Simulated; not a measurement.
# ThTe, PBE: a self-consistent calculation at fixed positions

Program: an electronic-structure code (development build), plane waves with its own PAW datasets. The cell is disordered. It was generated, and needn't be a real material.

## Input

Lengths are in Å, energies in eV and positions fractional. Keys for the starting density, mixing and convergence are left out.

```yaml
crystal:
  lattice:
    - [4.174609, 0.025349, 0.016604]
    - [0.833937, 2.934964, -0.711668]
    - [0.750055, 2.30173, 4.304677]
  atoms:
    - { symbol: Th, position: [0.480084, 0.482957, 0.557244] }
    - { symbol: Te, position: [0.876292, 0.668794, 0.98136] }
kpoints:
  mp_grid: { grid: [5, 6, 4], shift: [0.0, 0.0, 0.5] }
magnetization:
  spin_polarized: false
scf:
  occupations: { method: fermi_dirac }
  lower_state_search: "off"
hamiltonian:
  pseudopotentials: { kind: paw }
  xc: pbe
basis:
  ecutwfc: 420
```

## Result

- Free energy: -20214.0207 eV per cell, -10107.0104 eV per atom (its zero depends on the PAW datasets)
- Energy extrapolated to zero smearing: -20213.9734 eV per cell
- Valence electrons: 28
- k-points at the start of the run: 60
- Spin: not polarised

Electrons near each atom are the smooth valence density's integral over a sphere (radii in Å: Th 1.40, Te 1.40). The spheres may overlap, only waves up to 11 Å⁻¹ are summed, and the values aren't ionic charges.

| Atom | Electrons |
|---|---|
| Th 1 | 8.74 |
| Te 2 | 14.28 |

Long-wave Fourier components of the smooth valence density, as its integral over the cell times exp(-iG·r), in electrons:

| h k l | d, Å | Re | Im |
|---|---|---|---|
| 0 0 1 | 4.724 | 5.60 | 4.11 |
| 1 0 0 | 4.003 | 2.15 | 7.42 |
| 1 0 1 | 3.198 | 10.5 | 6.65 |
| 1 0 -1 | 2.927 | 10.4 | 7.31 |
| 0 1 0 | 2.921 | -7.96 | 7.66 |
| 0 1 1 | 2.817 | -2.15 | 6.39 |
| 1 1 1 | 2.692 | -11.2 | 1.79 |
| 1 1 0 | 2.685 | -5.39 | 3.00 |
| 0 0 2 | 2.362 | 8.68 | 0.29 |
| 0 1 -1 | 2.247 | -1.18 | 7.12 |
| 1 -1 0 | 2.130 | 3.07 | -6.20 |
| 1 0 2 | 2.119 | 2.15 | 6.21 |
| 0 1 2 | 2.111 | -5.39 | 5.46 |
| 1 1 2 | 2.099 | -5.24 | -0.22 |

This state isn't known to be the ground state.
